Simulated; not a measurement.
# NiCrF6, PBE: a self-consistent calculation at fixed positions

Program: an electronic-structure code (development build), plane waves with its own PAW datasets. The cell is a known structure type with other elements put in, at an estimated volume. It was generated, and needn't be a real material.

## Input

Lengths are in Å, energies in eV and positions fractional. Keys for the starting density, mixing and convergence are left out.

```yaml
crystal:
  lattice:
    - [2.48575624, 4.30545397, 0.0]
    - [-2.48575624, 4.30545397, 0.0]
    - [-2.48575624, 1.43514761, 4.42695244]
  atoms:
    - { symbol: Ni, position: [0.5, 0.0, 0.5], spin: 2, spin_axis: [-0.47114, 0.27201, 0.83907] }
    - { symbol: Cr, position: [0.0, 0.0, 0.0], spin: -3, spin_axis: [-0.47114, 0.27201, 0.83907] }
    - { symbol: F, position: [0.421, 0.56, 0.249] }
    - { symbol: F, position: [0.019, 0.172, 0.249] }
    - { symbol: F, position: [0.809, 0.77, 0.249] }
    - { symbol: F, position: [0.579, 0.44, 0.751] }
    - { symbol: F, position: [0.981, 0.828, 0.751] }
    - { symbol: F, position: [0.191, 0.23, 0.751] }
kpoints:
  mp_grid: { grid: [5, 5, 4], shift: [0.0, 0.5, 0.0] }
magnetization:
  noncollinear: true
  spin_orbit: false
scf:
  occupations: { method: methfessel_paxton, width: 0.0357 }
hamiltonian:
  pseudopotentials: { kind: paw }
  xc: pbe
basis:
  ecutwfc: 420
```

## Result

- Free energy: -14066.7464 eV per cell, -1758.3433 eV per atom (its zero depends on the PAW datasets)
- Energy extrapolated to zero smearing: -14066.7464 eV per cell
- Valence electrons: 74
- k-points at the start of the run: 51
- Spin: spinor wavefunctions
- Total spin moment of the cell: about (0.0, 0.0, 0.0) μB

Electrons near each atom are the smooth valence density's integral over a sphere (radii in Å: Ni 1.38, Cr 1.40, F 0.96). The spheres may overlap, only waves up to 11 Å⁻¹ are summed, and the values aren't ionic charges. The spin moments are the program's own, under a smooth weight round each atom that overlaps its neighbours', so an atom can show some of a neighbour's spin and they needn't add up to the total.

| Atom | Electrons | Spin moment (x, y, z), μB |
|---|---|---|
| Ni 1 | 16.66 | -0.76, 0.44, 1.35 |
| Cr 2 | 14.33 | 0.83, -0.48, -1.48 |
| F 3 | 6.65 | 0.02, -0.01, -0.04 |
| F 4 | 6.65 | 0.02, -0.01, -0.04 |
| F 5 | 6.65 | 0.02, -0.01, -0.04 |
| F 6 | 6.65 | 0.02, -0.01, -0.04 |
| F 7 | 6.65 | 0.02, -0.01, -0.04 |
| F 8 | 6.65 | 0.02, -0.01, -0.04 |

Long-wave Fourier components of the smooth valence density, as its integral over the cell times exp(-iG·r), in electrons:

| h k l | d, Å | Re | Im |
|---|---|---|---|
| 0 0 1 | 4.427 | -3.98 | 0.00 |
| 0 1 1 | 4.096 | 1.59 | 0.00 |
| 1 0 0 | 4.096 | 1.59 | 0.00 |
| 1 1 0 | 4.096 | 1.59 | 0.00 |
| 1 1 1 | 3.613 | 20.5 | 0.00 |
| 0 1 0 | 3.613 | 20.5 | 0.00 |
| 1 0 -1 | 3.613 | 20.5 | 0.00 |
| 0 1 2 | 2.629 | 24.3 | 0.00 |
| 1 0 1 | 2.629 | 24.3 | 0.00 |
| 1 1 -1 | 2.629 | 24.3 | 0.00 |
| 2 1 0 | 2.486 | 7.31 | 0.00 |
| 1 2 1 | 2.486 | 7.31 | 0.00 |
| 1 -1 -1 | 2.486 | 7.31 | 0.00 |
| 1 1 2 | 2.261 | -8.41 | 0.00 |

This state isn't known to be the ground state.
